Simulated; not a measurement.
# Pt3Al3Tb3, PBE: a self-consistent calculation at fixed positions

Program: an electronic-structure code (development build), plane waves with its own PAW datasets. The cell is a known structure type with other elements put in, then strained and with its atoms displaced. It was generated, and needn't be a real material.

## Input

Lengths are in Å, energies in eV and positions fractional. Keys for the starting density, mixing and convergence are left out.

```yaml
crystal:
  lattice:
    - [7.182114, -0.082838, 0.006243]
    - [-3.662797, 6.40272, -0.016056]
    - [0.003597, -0.008605, 4.010306]
  atoms:
    - { symbol: Pt, position: [0.000169, 0.999697, 0.488667] }
    - { symbol: Al, position: [0.246799, 0.996425, 0.002289] }
    - { symbol: Al, position: [0.764052, 0.760575, 0.99766] }
    - { symbol: Al, position: [0.983285, 0.232931, 0.005329] }
    - { symbol: Pt, position: [0.314981, 0.664161, 0.009954] }
    - { symbol: Pt, position: [0.663788, 0.339655, 0.000589] }
    - { symbol: Tb, position: [0.548268, 0.000591, 0.49494] }
    - { symbol: Tb, position: [0.437222, 0.438198, 0.499164] }
    - { symbol: Tb, position: [0.006879, 0.546903, 0.513553] }
kpoints:
  mp_grid: { grid: [3, 3, 5], shift: [0.5, 0.0, 0.0] }
magnetization:
  spin_polarized: false
scf:
  occupations: { method: fermi_dirac }
  lower_state_search: "off"
hamiltonian:
  pseudopotentials: { kind: paw }
  xc: pbe
basis:
  ecutwfc: 420
```

## Result

- Free energy: -69006.7252 eV per cell, -7667.4139 eV per atom (its zero depends on the PAW datasets)
- Energy extrapolated to zero smearing: -69005.5261 eV per cell
- Valence electrons: 120
- k-points at the start of the run: 23
- Spin: not polarised

Electrons near each atom are the smooth valence density's integral over a sphere (radii in Å: Pt 1.40, Al 1.40, Tb 1.40). The spheres may overlap, only waves up to 11 Å⁻¹ are summed, and the values aren't ionic charges.

| Atom | Electrons |
|---|---|
| Pt 1 | 17.03 |
| Al 2 | 2.13 |
| Al 3 | 2.07 |
| Al 4 | 2.10 |
| Pt 5 | 17.10 |
| Pt 6 | 17.08 |
| Tb 7 | 16.95 |
| Tb 8 | 16.93 |
| Tb 9 | 17.01 |

Long-wave Fourier components of the smooth valence density, as its integral over the cell times exp(-iG·r), in electrons:

| h k l | d, Å | Re | Im |
|---|---|---|---|
| 0 1 0 | 6.360 | -13.0 | -1.25 |
| 1 -1 0 | 6.315 | -13.8 | -0.54 |
| 1 0 0 | 6.193 | -10.8 | -2.92 |
| 0 0 1 | 4.010 | -24.8 | -1.24 |
| 1 -2 0 | 3.688 | 23.5 | 16.2 |
| 1 1 0 | 3.615 | 21.3 | 17.4 |
| 2 -1 0 | 3.590 | 22.3 | -9.86 |
| 0 1 -1 | 3.399 | -12.9 | 3.16 |
| 1 -1 1 | 3.391 | -11.1 | -2.79 |
| 0 1 1 | 3.386 | -12.4 | -0.55 |
| 1 -1 -1 | 3.380 | -13.0 | -0.54 |
| 1 0 -1 | 3.367 | -10.5 | 0.05 |
| 1 0 1 | 3.365 | -11.5 | 1.95 |
| 0 2 0 | 3.180 | 31.5 | 1.94 |

This state isn't known to be the ground state.
